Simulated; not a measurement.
# La3Ni2N3B2, PBE: a self-consistent calculation at fixed positions

Program: an electronic-structure code (development build), plane waves with its own PAW datasets. The cell is strained, with displaced atoms. It was generated, and needn't be a real material.

## Input

Lengths are in Å, energies in eV and positions fractional. Keys for the starting density, mixing and convergence are left out.

```yaml
crystal:
  lattice:
    - [-0.011372, 3.71522, 0.007113]
    - [3.753042, -0.011372, -4.8e-05]
    - [1.870967, 1.832316, -10.303268]
  atoms:
    - { symbol: La, position: [0.370407, 0.375305, 0.256277] }
    - { symbol: La, position: [0.627165, 0.629934, 0.741761] }
    - { symbol: Ni, position: [0.256627, 0.749679, 0.498123] }
    - { symbol: Ni, position: [0.749707, 0.262429, 0.499572] }
    - { symbol: "N", position: [0.133246, 0.132793, 0.757268] }
    - { symbol: "N", position: [0.871962, 0.878965, 0.244284] }
    - { symbol: La, position: [0.011668, 0.998995, 0.00347] }
    - { symbol: "N", position: [0.487212, 0.478592, 0.00372] }
    - { symbol: B, position: [0.191452, 0.190718, 0.614566] }
    - { symbol: B, position: [0.809157, 0.822426, 0.380192] }
kpoints:
  mp_grid: { grid: [5, 5, 2], shift: [0.5, 0.5, 0.0] }
magnetization:
  spin_polarized: true
scf:
  occupations: { method: fermi_dirac }
hamiltonian:
  pseudopotentials: { kind: paw }
  xc: pbe
basis:
  ecutwfc: 420
```

## Result

- Free energy: -31903.5874 eV per cell, -3190.3587 eV per atom (its zero depends on the PAW datasets)
- Energy extrapolated to zero smearing: -31903.5080 eV per cell
- Valence electrons: 90
- k-points at the start of the run: 26
- Spin: collinear, with every site's spin moment under 0.01 μB

Electrons near each atom are the smooth valence density's integral over a sphere (radii in Å: La 1.40, Ni 1.38, N 1.02, B 1.15). The spheres may overlap, only waves up to 11 Å⁻¹ are summed, and the values aren't ionic charges.

| Atom | Electrons |
|---|---|
| La 1 | 8.36 |
| La 2 | 8.33 |
| Ni 3 | 17.89 |
| Ni 4 | 17.89 |
| N 5 | 5.01 |
| N 6 | 5.10 |
| La 7 | 8.34 |
| N 8 | 4.72 |
| B 9 | 3.32 |
| B 10 | 3.51 |

Long-wave Fourier components of the smooth valence density, as its integral over the cell times exp(-iG·r), in electrons:

| h k l | d, Å | Re | Im |
|---|---|---|---|
| 0 0 1 | 10.307 | -24.9 | -0.66 |
| 0 0 2 | 5.153 | 21.2 | -0.16 |
| 0 1 1 | 3.692 | 2.30 | -0.79 |
| 0 1 0 | 3.692 | -0.38 | -0.62 |
| 1 0 0 | 3.659 | -0.10 | -0.87 |
| 1 0 1 | 3.654 | 1.67 | -0.97 |
| 0 0 3 | 3.436 | -17.7 | -1.10 |
| 0 1 2 | 3.294 | -0.71 | -0.26 |
| 0 1 -1 | 3.294 | 1.13 | -0.35 |
| 1 0 -1 | 3.273 | 0.77 | -0.54 |
| 1 0 2 | 3.263 | 0.25 | -0.49 |
| 0 1 3 | 2.775 | 3.03 | -0.13 |
| 0 1 -2 | 2.775 | 1.16 | -0.54 |
| 1 0 -2 | 2.765 | 1.19 | -0.56 |

This state isn't known to be the ground state.
